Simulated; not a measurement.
# PtCd3N, a composed functional: a self-consistent calculation at fixed positions

Program: an electronic-structure code (development build), plane waves with its own PAW datasets. The cell is a known structure type with other elements put in, then strained and with its atoms displaced. It was generated, and needn't be a real material.

## Input

Lengths are in Å, energies in eV and positions fractional. Keys for the starting density, mixing and convergence are left out.

```yaml
crystal:
  lattice:
    - [4.664188, -0.023013, -0.091666]
    - [-0.023013, 4.642667, 0.015483]
    - [-0.091666, 0.015483, 4.61871]
  atoms:
    - { symbol: Pt, position: [0.99682, 0.963875, 2.2e-05] }
    - { symbol: Cd, position: [0.997041, 0.501395, 0.489137] }
    - { symbol: Cd, position: [0.512001, 0.995046, 0.477649] }
    - { symbol: Cd, position: [0.504349, 0.499315, 0.993768] }
    - { symbol: "N", position: [0.515213, 0.499299, 0.495774] }
kpoints:
  mp_grid: { grid: [2, 2, 2], shift: [0, 0, 0] }
magnetization:
  spin_polarized: false
scf:
  occupations: { method: methfessel_paxton, width: 0.0868 }
hamiltonian:
  pseudopotentials: { kind: paw }
  xc: { exchange: pbe, correlation: pbe, exx: { coeff: 0.161 } }
basis:
  ecutwfc: 420
```

## Result

The hybrid ran on the mesh above. Its free energy and density were then corrected to a 4×4×4 mesh, by adding the change that a PBE run showed between the two meshes.

- Free energy: -37673.5066 eV per cell, -7534.7013 eV per atom (its zero depends on the PAW datasets)
- Valence electrons: 83
- k-points at the start of the run: 8
- Spin: not polarised

Electrons near each atom are the smooth valence density's integral over a sphere (radii in Å: Pt 1.40, Cd 1.40, N 1.02). The spheres may overlap, only waves up to 11 Å⁻¹ are summed, and the values aren't ionic charges.

| Atom | Electrons |
|---|---|
| Pt 1 | 16.74 |
| Cd 2 | 18.63 |
| Cd 3 | 18.62 |
| Cd 4 | 18.64 |
| N 5 | 4.67 |

Long-wave Fourier components of the smooth valence density, as its integral over the cell times exp(-iG·r), in electrons:

| h k l | d, Å | Re | Im |
|---|---|---|---|
| 1 0 0 | 4.661 | -6.30 | 2.72 |
| 0 1 0 | 4.642 | -6.77 | 3.87 |
| 0 0 1 | 4.616 | -6.17 | -2.93 |
| 1 0 -1 | 3.346 | 0.99 | -1.61 |
| 1 -1 0 | 3.305 | 1.08 | -2.15 |
| 0 1 1 | 3.284 | 1.12 | 0.58 |
| 1 1 0 | 3.273 | 0.86 | 2.73 |
| 0 1 -1 | 3.263 | 0.95 | 3.54 |
| 1 0 1 | 3.217 | 1.13 | -0.49 |
| 1 -1 -1 | 2.730 | 43.8 | -6.11 |
| 1 1 -1 | 2.700 | 43.5 | -1.03 |
| 1 -1 1 | 2.647 | 43.1 | -0.07 |
| 1 1 1 | 2.642 | 42.9 | 4.86 |
| 2 0 0 | 2.331 | 43.4 | -1.99 |

This state isn't known to be the ground state.
